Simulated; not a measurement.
# Eu4Ga4Sn5Ni2V, r2SCAN +U: a self-consistent calculation at fixed positions

Program: an electronic-structure code (development build), plane waves with its own PAW datasets. The cell is a stack of two films. It was generated, and needn't be a real material.

## Input

Lengths are in Å, energies in eV and positions fractional. Keys for the starting density, mixing and convergence are left out.

```yaml
crystal:
  lattice:
    - [4.468618, -0.01173, 0.023459]
    - [-2.22415, -3.87908, -0.015076]
    - [0.121771, 0.020058, 22.928812]
  atoms:
    - { symbol: Eu, position: [0.050737, 0.1161, 0.177234] }
    - { symbol: Eu, position: [0.002276, 0.07625, 0.585332] }
    - { symbol: Eu, position: [0.01281, 0.043699, 0.382988] }
    - { symbol: Eu, position: [0.082564, 0.057405, 0.795859] }
    - { symbol: Ga, position: [0.360792, 0.756773, 0.321724] }
    - { symbol: Ga, position: [0.734604, 0.464666, 0.727459] }
    - { symbol: Ga, position: [0.368263, 0.72671, 0.449749] }
    - { symbol: Ga, position: [0.792044, 0.407958, 0.037818] }
    - { symbol: Sn, position: [0.734043, 0.424699, 0.280553] }
    - { symbol: Sn, position: [0.384803, 0.711601, 0.67895] }
    - { symbol: Sn, position: [0.711036, 0.418905, 0.492023] }
    - { symbol: Sn, position: [0.420333, 0.81772, 0.074822] }
    - { symbol: Ni, position: [0.205365, 0.110492, 0.93774] }
    - { symbol: Ni, position: [0.492252, 0.777334, 0.86474] }
    - { symbol: Sn, position: [0.852097, 0.503079, 0.893255] }
    - { symbol: V, position: [0.506928, 0.750379, 0.969581] }
kpoints:
  mp_grid: { grid: [5, 5, 1], shift: [0.5, 0.5, 0.0] }
magnetization:
  spin_polarized: false
scf:
  occupations: { method: fermi_dirac }
hamiltonian:
  pseudopotentials: { kind: paw }
  xc: r2scan
  hubbard:
    projectors: all-electron-ortho-atomic
    sites:
      - { species: Ni, l: d, u_eff: 3.34 }
      - { species: V, l: d, u_eff: 1.45 }
basis:
  ecutwfc: 500
```

## Result

- Free energy: -95052.5278 eV per cell, -5940.7830 eV per atom (its zero depends on the PAW datasets)
- Energy extrapolated to zero smearing: -95052.1926 eV per cell
- Valence electrons: 239
- k-points at the start of the run: 13
- Spin: not polarised

Electrons near each atom are the smooth valence density's integral over a sphere (radii in Å: Eu 1.40, Ga 1.40, Sn 1.40, Ni 1.38, V 1.40). The spheres may overlap, only waves up to 11 Å⁻¹ are summed, and the values aren't ionic charges.

| Atom | Electrons |
|---|---|
| Eu 1 | 14.65 |
| Eu 2 | 14.65 |
| Eu 3 | 14.82 |
| Eu 4 | 14.74 |
| Ga 5 | 12.14 |
| Ga 6 | 12.08 |
| Ga 7 | 12.08 |
| Ga 8 | 12.00 |
| Sn 9 | 12.35 |
| Sn 10 | 12.34 |
| Sn 11 | 12.35 |
| Sn 12 | 12.54 |
| Ni 13 | 17.56 |
| Ni 14 | 17.75 |
| Sn 15 | 12.38 |
| V 16 | 12.02 |

Eigenvalues of the Hubbard occupation matrices (for one spin):

- Ni 13 3d: 0.84 0.86 0.92 0.94 0.95
- Ni 14 3d: 0.88 0.90 0.92 0.92 0.92
- V 16 3d: 0.17 0.25 0.35 0.53 0.63

Long-wave Fourier components of the smooth valence density, as its integral over the cell times exp(-iG·r), in electrons:

| h k l | d, Å | Re | Im |
|---|---|---|---|
| 0 0 1 | 22.928 | 19.9 | 15.8 |
| 0 0 2 | 11.464 | 12.7 | 38.7 |
| 0 0 3 | 7.643 | 7.93 | 6.50 |
| 0 0 4 | 5.732 | -6.42 | 8.11 |
| 0 0 5 | 4.586 | -19.6 | -0.06 |
| 0 1 0 | 3.885 | 10.0 | 16.7 |
| 1 0 0 | 3.882 | -1.88 | -4.58 |
| 1 -1 0 | 3.865 | 5.50 | 11.3 |
| 1 0 1 | 3.833 | -12.0 | -8.99 |
| 0 1 -1 | 3.831 | 11.5 | 5.19 |
| 0 1 1 | 3.829 | -3.92 | 1.07 |
| 1 0 -1 | 3.823 | -11.0 | 1.37 |
| 0 0 6 | 3.821 | -4.03 | -4.66 |
| 1 -1 1 | 3.817 | -1.41 | 8.66 |

This state isn't known to be the ground state.
